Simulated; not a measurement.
# Bi4Th2, HSE06: a self-consistent calculation at fixed positions

Program: an electronic-structure code (development build), plane waves with its own PAW datasets. The cell matches entry 9008341 of the Crystallography Open Database, at 1.047 times its volume per atom.

## Input

Lengths are in Å, energies in eV and positions fractional. Keys for the starting density, mixing and convergence are left out.

```yaml
crystal:
  lattice:
    - [4.56184, 0.0, 0.0]
    - [0.0, 4.56184, 0.0]
    - [0.0, 0.0, 9.442562]
  atoms:
    - { symbol: Bi, position: [0.0, 0.0, 0.0] }
    - { symbol: Bi, position: [0.5, 0.5, 0.0] }
    - { symbol: Bi, position: [0.5, 0.0, 0.63] }
    - { symbol: Bi, position: [0.0, 0.5, 0.37] }
    - { symbol: Th, position: [0.5, 0.0, 0.28] }
    - { symbol: Th, position: [0.0, 0.5, 0.72] }
kpoints:
  mp_grid: { grid: [3, 3, 1], shift: [0, 0, 0] }
magnetization:
  spin_polarized: false
scf:
  occupations: { method: fermi_dirac }
hamiltonian:
  pseudopotentials: { kind: paw }
  xc: hse06
basis:
  ecutwfc: 420
```

## Result

The hybrid ran on the mesh above. Its free energy and density were then corrected to a 4×4×2 mesh, by adding the change that a PBE run showed between the two meshes.

- Free energy: -76077.1431 eV per cell, -12679.5239 eV per atom (its zero depends on the PAW datasets)
- Valence electrons: 84
- k-points at the start of the run: 3
- Spin: not polarised

Electrons near each atom are the smooth valence density's integral over a sphere (radii in Å: Bi 1.40, Th 1.40). The spheres may overlap, only waves up to 11 Å⁻¹ are summed, and the values aren't ionic charges.

| Atom | Electrons |
|---|---|
| Bi 1 | 12.89 |
| Bi 2 | 12.89 |
| Bi 3 | 13.00 |
| Bi 4 | 13.00 |
| Th 5 | 8.38 |
| Th 6 | 8.38 |

Long-wave Fourier components of the smooth valence density, as its integral over the cell times exp(-iG·r), in electrons:

| h k l | d, Å | Re | Im |
|---|---|---|---|
| 0 0 1 | 9.443 | 4.76 | 0.00 |
| 0 0 2 | 4.721 | 7.76 | 0.00 |
| 0 1 1 | 4.108 | 0.00 | 3.23 |
| 0 1 -1 | 4.108 | 0.00 | -3.23 |
| 1 0 1 | 4.108 | 0.00 | -3.23 |
| 1 0 -1 | 4.108 | 0.00 | 3.23 |
| 0 1 2 | 3.281 | 0.00 | -14.1 |
| 0 1 -2 | 3.281 | 0.00 | 14.1 |
| 1 0 2 | 3.281 | 0.00 | 14.1 |
| 1 0 -2 | 3.281 | 0.00 | -14.1 |
| 1 1 0 | 3.226 | -8.48 | 0.00 |
| 1 -1 0 | 3.226 | -8.48 | 0.00 |
| 0 0 3 | 3.147 | 33.6 | 0.00 |
| 1 1 1 | 3.053 | 28.6 | 0.00 |

This state isn't known to be the ground state.
